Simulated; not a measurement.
# CsClO4, a composed functional: a self-consistent calculation at fixed positions

Program: an electronic-structure code (development build), plane waves with its own PAW datasets. The cell is strained, with displaced atoms. It was generated, and needn't be a real material.

## Input

Lengths are in Å, energies in eV and positions fractional. Keys for the starting density, mixing and convergence are left out.

```yaml
crystal:
  lattice:
    - [-0.000843, 3.993307, 4.02713]
    - [4.106039, -0.02047, 4.046757]
    - [4.076549, 3.983444, 0.00902]
  atoms:
    - { symbol: Cs, position: [0.478459, 0.485694, 0.528154] }
    - { symbol: Cl, position: [0.978327, 0.010515, 0.026763] }
    - { symbol: O, position: [0.10755, 0.125995, 0.17742] }
    - { symbol: O, position: [0.609887, 0.116881, 0.162213] }
    - { symbol: O, position: [0.139572, 0.096907, 0.636781] }
    - { symbol: O, position: [0.125193, 0.613677, 0.108594] }
kpoints:
  mp_grid: { grid: [4, 4, 4], shift: [0.0, 0.0, 0.5] }
magnetization:
  spin_polarized: false
scf:
  occupations: { method: fermi_dirac }
  lower_state_search: "off"
hamiltonian:
  pseudopotentials: { kind: paw }
  xc: { exchange: r2scan, correlation: pbesol }
basis:
  ecutwfc: 500
```

## Result

- Free energy: -9049.1464 eV per cell, -1508.1911 eV per atom (its zero depends on the PAW datasets)
- Energy extrapolated to zero smearing: -9049.1406 eV per cell
- Valence electrons: 40
- k-points at the start of the run: 32
- Spin: not polarised

Electrons near each atom are the smooth valence density's integral over a sphere (radii in Å: Cs 1.40, Cl 1.28, O 0.95). The spheres may overlap, only waves up to 11 Å⁻¹ are summed, and the values aren't ionic charges.

| Atom | Electrons |
|---|---|
| Cs 1 | 6.69 |
| Cl 2 | 6.60 |
| O 3 | 5.39 |
| O 4 | 5.48 |
| O 5 | 5.40 |
| O 6 | 5.37 |

Long-wave Fourier components of the smooth valence density, as its integral over the cell times exp(-iG·r), in electrons:

| h k l | d, Å | Re | Im |
|---|---|---|---|
| 0 1 0 | 4.692 | 7.28 | -7.67 |
| 1 0 0 | 4.662 | 6.54 | -7.91 |
| 1 1 1 | 4.660 | 5.62 | 8.02 |
| 0 0 1 | 4.647 | 5.08 | -8.43 |
| 0 1 1 | 4.092 | 5.05 | -1.04 |
| 1 1 0 | 4.032 | 8.82 | 1.36 |
| 1 0 1 | 3.998 | 9.95 | -0.35 |
| 1 2 1 | 2.882 | 5.40 | 0.43 |
| 1 -1 0 | 2.870 | 5.09 | 0.21 |
| 1 0 -1 | 2.862 | 4.77 | 1.71 |
| 1 1 2 | 2.849 | 5.35 | 1.26 |
| 0 1 -1 | 2.843 | 4.97 | 2.55 |
| 2 1 1 | 2.836 | 5.09 | 1.40 |
| 0 2 1 | 2.469 | -6.15 | -4.74 |

This state isn't known to be the ground state.
